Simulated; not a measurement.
# CSn2, PBEsol: a self-consistent calculation at fixed positions

Program: an electronic-structure code (development build), plane waves with its own PAW datasets. The cell is a known structure type with other elements put in, at an estimated volume. It was generated, and needn't be a real material.

## Input

Lengths are in Å, energies in eV and positions fractional. Keys for the starting density, mixing and convergence are left out.

```yaml
crystal:
  lattice:
    - [0.0, 3.025929, 3.025929]
    - [3.025929, 0.0, 3.025929]
    - [3.025929, 3.025929, 0.0]
  atoms:
    - { symbol: C, position: [0.0, 0.0, 0.0] }
    - { symbol: Sn, position: [0.25, 0.25, 0.25] }
    - { symbol: Sn, position: [0.75, 0.75, 0.75] }
kpoints:
  mp_grid: { grid: [5, 5, 5], shift: [0.0, 0.0, 0.0] }
magnetization:
  spin_polarized: false
scf:
  occupations: { method: fermi_dirac, width: 0.0172 }
  lower_state_search: "off"
hamiltonian:
  pseudopotentials: { kind: paw }
  xc: pbesol
basis:
  ecutwfc: 420
```

## Result

- Free energy: -12141.9635 eV per cell, -4047.3212 eV per atom (its zero depends on the PAW datasets)
- Energy extrapolated to zero smearing: -12141.9621 eV per cell
- Valence electrons: 32
- k-points at the start of the run: 10
- Spin: not polarised

Electrons near each atom are the smooth valence density's integral over a sphere (radii in Å: C 1.06, Sn 1.40). The spheres may overlap, only waves up to 11 Å⁻¹ are summed, and the values aren't ionic charges.

| Atom | Electrons |
|---|---|
| C 1 | 3.37 |
| Sn 2 | 12.30 |
| Sn 3 | 12.30 |

Long-wave Fourier components of the smooth valence density, as its integral over the cell times exp(-iG·r), in electrons:

| h k l | d, Å | Re | Im |
|---|---|---|---|
| 0 0 1 | 3.494 | 2.70 | 0.00 |
| 0 1 0 | 3.494 | 2.70 | 0.00 |
| 1 0 0 | 3.494 | 2.70 | 0.00 |
| 1 1 1 | 3.494 | 2.70 | 0.00 |
| 0 1 1 | 3.026 | -14.1 | 0.00 |
| 1 0 1 | 3.026 | -14.1 | 0.00 |
| 1 1 0 | 3.026 | -14.1 | 0.00 |
| 0 1 -1 | 2.140 | 12.7 | 0.00 |
| 1 0 -1 | 2.140 | 12.7 | 0.00 |
| 1 1 2 | 2.140 | 12.7 | 0.00 |
| 1 -1 0 | 2.140 | 12.7 | 0.00 |
| 1 2 1 | 2.140 | 12.7 | 0.00 |
| 2 1 1 | 2.140 | 12.7 | 0.00 |
| 0 1 2 | 1.825 | 0.80 | 0.00 |

This state isn't known to be the ground state.
